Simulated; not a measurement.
# FeSc2C4, a composed functional: a self-consistent calculation at fixed positions

Program: an electronic-structure code (development build), plane waves with its own PAW datasets. The cell is a crystal's, with a point defect. It was generated, and needn't be a real material.

## Input

Lengths are in Å, energies in eV and positions fractional. Keys for the starting density, mixing and convergence are left out.

```yaml
crystal:
  lattice:
    - [-0.008596, 4.436423, -0.010318]
    - [3.428985, -0.006609, 0.013992]
    - [1.685075, 2.229148, -6.19336]
  atoms:
    - { symbol: Fe, position: [0.983589, 0.513934, 0.009755] }
    - { symbol: Sc, position: [0.500364, 0.00579, 0.01152] }
    - { symbol: Sc, position: [0.177084, 0.179454, 0.637706] }
    - { symbol: C, position: [0.451457, 0.635439, 0.754588] }
    - { symbol: C, position: [0.768506, 0.63207, 0.75443] }
    - { symbol: C, position: [0.534384, 0.382142, 0.229472] }
    - { symbol: C, position: [0.214762, 0.35467, 0.251927] }
kpoints:
  mp_grid: { grid: [4, 5, 3], shift: [0.5, 0.0, 0.0] }
magnetization:
  spin_polarized: false
scf:
  occupations: { method: fermi_dirac }
  lower_state_search: "off"
hamiltonian:
  pseudopotentials: { kind: paw }
  xc: { exchange: { rpw86: 0.37, b88: 0.63 }, correlation: lda }
total_charge: 1
basis:
  ecutwfc: 420
```

## Result

- Free energy: -9899.2210 eV per cell, -1414.1744 eV per atom (its zero depends on the PAW datasets)
- Energy extrapolated to zero smearing: -9899.1510 eV per cell
- Valence electrons: 53
- k-points at the start of the run: 30
- Spin: not polarised

Electrons near each atom are the smooth valence density's integral over a sphere (radii in Å: Fe 1.40, Sc 1.40, C 1.06). The spheres may overlap, only waves up to 11 Å⁻¹ are summed, and the values aren't ionic charges.

| Atom | Electrons |
|---|---|
| Fe 1 | 15.81 |
| Sc 2 | 9.78 |
| Sc 3 | 9.44 |
| C 4 | 4.05 |
| C 5 | 4.03 |
| C 6 | 4.09 |
| C 7 | 4.02 |

Long-wave Fourier components of the smooth valence density, as its integral over the cell times exp(-iG·r), in electrons:

| h k l | d, Å | Re | Im |
|---|---|---|---|
| 0 0 1 | 6.195 | 18.5 | 5.49 |
| 1 0 1 | 4.183 | 3.65 | 8.22 |
| 1 0 0 | 4.171 | 4.02 | -5.77 |
| 0 1 0 | 3.312 | -9.20 | -5.18 |
| 0 1 1 | 3.298 | -10.3 | 7.04 |
| 0 0 2 | 3.098 | 7.22 | -8.89 |
| 1 0 2 | 3.030 | 2.85 | -0.26 |
| 1 0 -1 | 3.016 | 1.75 | 3.24 |
| 1 -1 0 | 2.718 | -5.74 | -1.89 |
| 1 1 1 | 2.708 | -6.17 | 1.60 |
| 0 1 -1 | 2.649 | -4.54 | 1.78 |
| 0 1 2 | 2.628 | -5.26 | -0.22 |
| 1 -1 1 | 2.498 | -19.1 | 2.33 |
| 1 1 0 | 2.485 | -18.7 | -4.47 |

This state isn't known to be the ground state.
